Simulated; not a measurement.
# O6K4P2, r2SCAN: a self-consistent calculation at fixed positions

Program: an electronic-structure code (development build), plane waves with its own PAW datasets. The cell is a known structure type with other elements put in, at an estimated volume. It was generated, and needn't be a real material.

## Input

Lengths are in Å, energies in eV and positions fractional. Keys for the starting density, mixing and convergence are left out.

```yaml
crystal:
  lattice:
    - [5.899984, 0.0, 0.0]
    - [2.949992, -5.156638, 0.0]
    - [0.863903, 0.0, -7.2449]
  atoms:
    - { symbol: O, position: [0.202, 0.596, 0.25] }
    - { symbol: O, position: [0.798, 0.404, 0.75] }
    - { symbol: K, position: [0.332, 0.336, 0.75] }
    - { symbol: K, position: [0.668, 0.664, 0.25] }
    - { symbol: O, position: [0.573, 0.21, 0.293] }
    - { symbol: O, position: [0.217, 0.21, 0.207] }
    - { symbol: O, position: [0.427, 0.79, 0.707] }
    - { symbol: O, position: [0.783, 0.79, 0.793] }
    - { symbol: K, position: [0.0, 0.0, 0.5] }
    - { symbol: K, position: [0.0, 0.0, 0.0] }
    - { symbol: P, position: [0.333, 0.334, 0.25] }
    - { symbol: P, position: [0.667, 0.666, 0.75] }
kpoints:
  mp_grid: { grid: [4, 4, 3], shift: [0.0, 0.5, 0.5] }
magnetization:
  spin_polarized: false
scf:
  occupations: { method: fermi_dirac }
  lower_state_search: "off"
hamiltonian:
  pseudopotentials: { kind: paw }
  xc: r2scan
basis:
  ecutwfc: 500
```

## Result

- Free energy: -11098.3808 eV per cell, -924.8651 eV per atom (its zero depends on the PAW datasets)
- Energy extrapolated to zero smearing: -11098.3500 eV per cell
- Valence electrons: 82
- k-points at the start of the run: 16
- Spin: not polarised

Electrons near each atom are the smooth valence density's integral over a sphere (radii in Å: O 0.95, K 1.40, P 1.39). The spheres may overlap, only waves up to 11 Å⁻¹ are summed, and the values aren't ionic charges.

| Atom | Electrons |
|---|---|
| O 1 | 6.11 |
| O 2 | 6.11 |
| K 3 | 7.83 |
| K 4 | 7.83 |
| O 5 | 6.18 |
| O 6 | 6.18 |
| O 7 | 6.18 |
| O 8 | 6.18 |
| K 9 | 7.84 |
| K 10 | 7.84 |
| P 11 | 12.36 |
| P 12 | 12.36 |

Long-wave Fourier components of the smooth valence density, as its integral over the cell times exp(-iG·r), in electrons:

| h k l | d, Å | Re | Im |
|---|---|---|---|
| 0 1 0 | 5.157 | -0.19 | 0.00 |
| 1 0 0 | 5.094 | -0.48 | 0.00 |
| 1 1 0 | 5.094 | -0.48 | 0.00 |
| 1 0 1 | 4.385 | -6.38 | 0.00 |
| 1 1 1 | 4.385 | 6.38 | 0.00 |
| 0 1 1 | 4.201 | -7.48 | 0.00 |
| 0 1 -1 | 4.201 | 7.48 | 0.00 |
| 1 0 -1 | 3.979 | 11.9 | 0.00 |
| 1 1 -1 | 3.979 | -11.9 | 0.00 |
| 0 0 2 | 3.622 | -31.6 | 0.00 |
| 1 0 2 | 3.107 | 13.1 | 0.00 |
| 1 1 2 | 3.107 | 13.1 | 0.00 |
| 1 2 0 | 2.965 | 19.0 | 0.00 |
| 1 -1 0 | 2.965 | 19.0 | 0.00 |

This state isn't known to be the ground state.
